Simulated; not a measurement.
# Ga2Ge2Li2F, a composed functional: a self-consistent calculation at fixed positions

Program: an electronic-structure code (development build), plane waves with its own PAW datasets. The cell is a crystal's, with a point defect. It was generated, and needn't be a real material.

## Input

Lengths are in Å, energies in eV and positions fractional. Keys for the starting density, mixing and convergence are left out.

```yaml
crystal:
  lattice:
    - [4.334441, 0.022799, 0.010529]
    - [-2.147476, 3.744867, -0.008013]
    - [0.017107, -0.005155, 6.968376]
  atoms:
    - { symbol: Ga, position: [0.326548, 0.665489, 0.062967] }
    - { symbol: Ga, position: [0.67143, 0.350061, 0.551966] }
    - { symbol: Ge, position: [0.328682, 0.665171, 0.44121] }
    - { symbol: Ge, position: [0.648095, 0.316764, 0.940286] }
    - { symbol: Li, position: [0.991372, 0.001651, 0.239592] }
    - { symbol: Li, position: [0.002703, 0.007042, 0.747332] }
    - { symbol: F, position: [0.408571, 0.693904, 0.733448] }
kpoints:
  mp_grid: { grid: [5, 5, 3], shift: [0.0, 0.5, 0.0] }
magnetization:
  spin_polarized: false
scf:
  occupations: { method: methfessel_paxton, width: 0.1204 }
  lower_state_search: "off"
hamiltonian:
  pseudopotentials: { kind: paw }
  xc: { exchange: { pbe: 0.6, b88: 0.4 }, correlation: pbe }
total_charge: 1
basis:
  ecutwfc: 420
```

## Result

- Free energy: -17398.6160 eV per cell, -2485.5166 eV per atom (its zero depends on the PAW datasets)
- Energy extrapolated to zero smearing: -17398.6164 eV per cell
- Valence electrons: 66
- k-points at the start of the run: 38
- Spin: not polarised

Electrons near each atom are the smooth valence density's integral over a sphere (radii in Å: Ga 1.40, Ge 1.40, Li 1.40, F 0.96). The spheres may overlap, only waves up to 11 Å⁻¹ are summed, and the values aren't ionic charges.

| Atom | Electrons |
|---|---|
| Ga 1 | 11.94 |
| Ga 2 | 11.91 |
| Ge 3 | 12.91 |
| Ge 4 | 12.77 |
| Li 5 | 2.48 |
| Li 6 | 2.49 |
| F 7 | 6.68 |

Long-wave Fourier components of the smooth valence density, as its integral over the cell times exp(-iG·r), in electrons:

| h k l | d, Å | Re | Im |
|---|---|---|---|
| 0 0 1 | 6.968 | -0.86 | 5.91 |
| 1 0 0 | 3.771 | -21.9 | -4.04 |
| 0 1 0 | 3.756 | -18.9 | 5.40 |
| 1 -1 0 | 3.737 | -17.8 | 5.22 |
| 0 0 2 | 3.484 | 20.4 | -0.21 |
| 1 0 1 | 3.322 | -9.34 | -4.44 |
| 1 0 -1 | 3.312 | 8.60 | 5.48 |
| 0 1 -1 | 3.308 | -4.84 | -0.92 |
| 0 1 1 | 3.304 | 9.08 | -4.02 |
| 1 -1 1 | 3.300 | 6.56 | -1.90 |
| 1 -1 -1 | 3.287 | -7.03 | -0.75 |
| 1 0 2 | 2.564 | -12.8 | 1.92 |
| 0 1 -2 | 2.556 | -16.6 | -5.61 |
| 1 -1 2 | 2.555 | -13.0 | -6.65 |

This state isn't known to be the ground state.
